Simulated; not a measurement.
# Rb4O6Pr2, PBE +U: a self-consistent calculation at fixed positions

Program: an electronic-structure code (development build), plane waves with its own PAW datasets. The cell is a known structure type with other elements put in, at an estimated volume. It was generated, and needn't be a real material.

## Input

Lengths are in Å, energies in eV and positions fractional. Keys for the starting density, mixing and convergence are left out.

```yaml
crystal:
  lattice:
    - [5.531076, 3.746531, 0.0]
    - [5.531076, -3.746531, 0.0]
    - [0.0, 0.0, -6.184058]
  atoms:
    - { symbol: Rb, position: [0.477, 0.195, 0.75] }
    - { symbol: Rb, position: [0.523, 0.805, 0.25] }
    - { symbol: Rb, position: [0.805, 0.523, 0.75] }
    - { symbol: Rb, position: [0.195, 0.477, 0.25] }
    - { symbol: O, position: [0.36, 0.64, 0.85] }
    - { symbol: O, position: [0.64, 0.36, 0.35] }
    - { symbol: O, position: [0.133, 0.133, 0.0] }
    - { symbol: O, position: [0.867, 0.867, 0.5] }
    - { symbol: O, position: [0.867, 0.867, 0.0] }
    - { symbol: O, position: [0.133, 0.133, 0.5] }
    - { symbol: Pr, position: [0.094, 0.906, 0.75], spin: 2.0 }
    - { symbol: Pr, position: [0.906, 0.094, 0.25], spin: -2.0 }
kpoints:
  mp_grid: { grid: [3, 3, 3], shift: [0.0, 0.0, 0.0] }
magnetization:
  spin_polarized: true
scf:
  occupations: { method: gaussian, width: 0.1143 }
hamiltonian:
  pseudopotentials: { kind: paw }
  xc: pbe
  hubbard:
    sites: [{ species: Pr, l: f, u_eff: 5.77 }]
    projectors: all-electron-ortho-atomic
basis:
  ecutwfc: 420
```

## Result

- Free energy: -30349.8399 eV per cell, -2529.1533 eV per atom (its zero depends on the PAW datasets)
- Energy extrapolated to zero smearing: -30349.8399 eV per cell
- Valence electrons: 98
- k-points at the start of the run: 10
- Spin: collinear
- Total spin moment of the cell: about 0.0 μB

Electrons near each atom are the smooth valence density's integral over a sphere (radii in Å: Rb 1.40, O 0.95, Pr 1.40). The spheres may overlap, only waves up to 11 Å⁻¹ are summed, and the values aren't ionic charges. The spin moments are the program's own, from other spheres that don't overlap.

| Atom | Electrons | Spin moment, μB |
|---|---|---|
| Rb 1 | 7.48 | 0.00 |
| Rb 2 | 7.48 | 0.00 |
| Rb 3 | 7.48 | 0.00 |
| Rb 4 | 7.48 | 0.00 |
| O 5 | 5.60 | -0.05 |
| O 6 | 5.60 | 0.05 |
| O 7 | 5.64 | 0.00 |
| O 8 | 5.64 | 0.00 |
| O 9 | 5.64 | 0.00 |
| O 10 | 5.64 | 0.00 |
| Pr 11 | 10.68 | 1.06 |
| Pr 12 | 10.68 | -1.06 |

Long-wave Fourier components of the smooth valence density, as its integral over the cell times exp(-iG·r), in electrons:

| h k l | d, Å | Re | Im |
|---|---|---|---|
| 0 1 0 | 6.204 | 15.7 | 0.00 |
| 1 0 0 | 6.204 | 15.7 | 0.00 |
| 1 1 0 | 5.531 | 15.5 | 0.00 |
| 0 1 1 | 4.380 | -6.52 | 5.08 |
| 0 1 -1 | 4.380 | 6.52 | 5.08 |
| 1 0 1 | 4.380 | 6.52 | -5.08 |
| 1 0 -1 | 4.380 | -6.52 | -5.08 |
| 1 -1 0 | 3.747 | 20.2 | 0.00 |
| 1 2 0 | 3.308 | 0.23 | 0.00 |
| 2 1 0 | 3.308 | 0.23 | 0.00 |
| 1 -1 1 | 3.204 | 21.3 | 5.60 |
| 1 -1 -1 | 3.204 | -21.3 | 5.60 |
| 0 2 0 | 3.102 | 2.44 | 0.00 |
| 2 0 0 | 3.102 | 2.44 | 0.00 |

This state isn't known to be the ground state. An open f shell has many self-consistent states, and a run often ends in a higher one.
